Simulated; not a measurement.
# Ce3Ge3Tm3, r2SCAN: a self-consistent calculation at fixed positions

Program: an electronic-structure code (development build), plane waves with its own PAW datasets. The cell is a known structure type with other elements put in, at an estimated volume. It was generated, and needn't be a real material.

## Input

Lengths are in Å, energies in eV and positions fractional. Keys for the starting density, mixing and convergence are left out.

```yaml
crystal:
  lattice:
    - [3.68743577, 6.38682268, 0.0]
    - [-3.68743577, 6.38682268, 0.0]
    - [0.0, 0.0, 4.34930467]
  atoms:
    - { symbol: Ce, position: [0.2498, 0.7502, 0.5] }
    - { symbol: Ce, position: [0.7502, 0.0, 0.5] }
    - { symbol: Ce, position: [0.0, 0.2498, 0.5] }
    - { symbol: Ge, position: [0.0, 0.0, 0.0] }
    - { symbol: Ge, position: [0.3333, 0.3334, 0.5] }
    - { symbol: Ge, position: [0.6667, 0.6666, 0.5] }
    - { symbol: Tm, position: [0.5825, 0.4175, 0.0] }
    - { symbol: Tm, position: [0.4175, 0.0, 0.0] }
    - { symbol: Tm, position: [0.0, 0.5825, 0.0] }
kpoints:
  mp_grid: { grid: [3, 3, 4], shift: [0.0, 0.0, 0.0] }
magnetization:
  spin_polarized: false
scf:
  occupations: { method: fermi_dirac }
  lower_state_search: standard
hamiltonian:
  pseudopotentials: { kind: paw }
  xc: r2scan
basis:
  ecutwfc: 500
```

## Result

- Free energy: -71448.3696 eV per cell, -7938.7077 eV per atom (its zero depends on the PAW datasets)
- Energy extrapolated to zero smearing: -71447.8121 eV per cell
- Valence electrons: 147
- k-points at the start of the run: 12
- Spin: not polarised

Electrons near each atom are the smooth valence density's integral over a sphere (radii in Å: Ce 1.40, Ge 1.40, Tm 1.40). The spheres may overlap, only waves up to 11 Å⁻¹ are summed, and the values aren't ionic charges.

| Atom | Electrons |
|---|---|
| Ce 1 | 9.56 |
| Ce 2 | 9.56 |
| Ce 3 | 9.56 |
| Ge 4 | 13.40 |
| Ge 5 | 13.25 |
| Ge 6 | 13.25 |
| Tm 7 | 20.93 |
| Tm 8 | 20.93 |
| Tm 9 | 20.93 |

Long-wave Fourier components of the smooth valence density, as its integral over the cell times exp(-iG·r), in electrons:

| h k l | d, Å | Re | Im |
|---|---|---|---|
| 0 1 0 | 6.387 | -5.75 | 0.00 |
| 1 0 0 | 6.387 | -5.73 | 0.00 |
| 1 1 0 | 6.387 | -5.73 | 0.00 |
| 0 0 1 | 4.349 | 22.4 | 0.00 |
| 1 -1 0 | 3.687 | 5.04 | -20.1 |
| 1 2 0 | 3.687 | 5.04 | -20.1 |
| 2 1 0 | 3.687 | 5.04 | 20.1 |
| 0 1 1 | 3.595 | 2.72 | 0.00 |
| 0 1 -1 | 3.595 | 2.72 | 0.00 |
| 1 0 1 | 3.595 | 2.71 | 0.00 |
| 1 0 -1 | 3.595 | 2.71 | 0.00 |
| 1 1 1 | 3.595 | 2.71 | 0.00 |
| 1 1 -1 | 3.595 | 2.71 | 0.00 |
| 0 2 0 | 3.193 | 28.0 | 0.00 |

This state isn't known to be the ground state.
